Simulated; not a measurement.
# AuOK3, PBE: a self-consistent calculation at fixed positions

Program: an electronic-structure code (development build), plane waves with its own PAW datasets. The cell is strained, with displaced atoms. It was generated, and needn't be a real material.

## Input

Lengths are in Å, energies in eV and positions fractional. Keys for the starting density, mixing and convergence are left out.

```yaml
crystal:
  lattice:
    - [5.259711, 0.006564, 0.035641]
    - [0.006564, 5.284932, -0.039502]
    - [0.035641, -0.039502, 5.286461]
  atoms:
    - { symbol: Au, position: [0.986348, 0.017496, 0.996514] }
    - { symbol: O, position: [0.50689, 0.534457, 0.515878] }
    - { symbol: K, position: [0.505955, 0.494351, 0.981773] }
    - { symbol: K, position: [0.060559, 0.522005, 0.482907] }
    - { symbol: K, position: [0.494078, 0.979972, 0.516323] }
kpoints:
  mp_grid: { grid: [4, 4, 4], shift: [0.5, 0.5, 0.5] }
magnetization:
  spin_polarized: false
scf:
  occupations: { method: fermi_dirac }
  lower_state_search: "off"
hamiltonian:
  pseudopotentials: { kind: paw }
  xc: pbe
basis:
  ecutwfc: 420
```

## Result

- Free energy: -18331.0674 eV per cell, -3666.2135 eV per atom (its zero depends on the PAW datasets)
- Energy extrapolated to zero smearing: -18331.0655 eV per cell
- Valence electrons: 52
- k-points at the start of the run: 32
- Spin: not polarised

Electrons near each atom are the smooth valence density's integral over a sphere (radii in Å: Au 1.40, O 0.95, K 1.40). The spheres may overlap, only waves up to 11 Å⁻¹ are summed, and the values aren't ionic charges.

| Atom | Electrons |
|---|---|
| Au 1 | 17.75 |
| O 2 | 5.56 |
| K 3 | 7.89 |
| K 4 | 7.92 |
| K 5 | 7.92 |

Long-wave Fourier components of the smooth valence density, as the integral over the cell of the density times exp(-iG·r), in electrons:

| h k l | d, Å | Re | Im |
|---|---|---|---|
| 0 0 1 | 5.286 | 3.20 | 1.71 |
| 0 1 0 | 5.285 | 3.21 | 1.09 |
| 1 0 0 | 5.259 | 2.61 | -0.95 |
| 0 1 -1 | 3.765 | 13.2 | -4.81 |
| 1 0 1 | 3.754 | 13.4 | 1.48 |
| 1 1 0 | 3.733 | 13.9 | 0.27 |
| 1 -1 0 | 3.723 | 13.1 | 5.07 |
| 0 1 1 | 3.709 | 12.9 | -4.03 |
| 1 0 -1 | 3.703 | 13.8 | 5.65 |
| 1 -1 1 | 3.073 | 22.5 | 0.82 |
| 1 1 -1 | 3.050 | 21.6 | -2.07 |
| 1 1 1 | 3.048 | 22.6 | 0.42 |
| 1 -1 -1 | 3.015 | 22.1 | -1.78 |
| 0 0 2 | 2.643 | 27.5 | 0.66 |

This state isn't known to be the ground state.
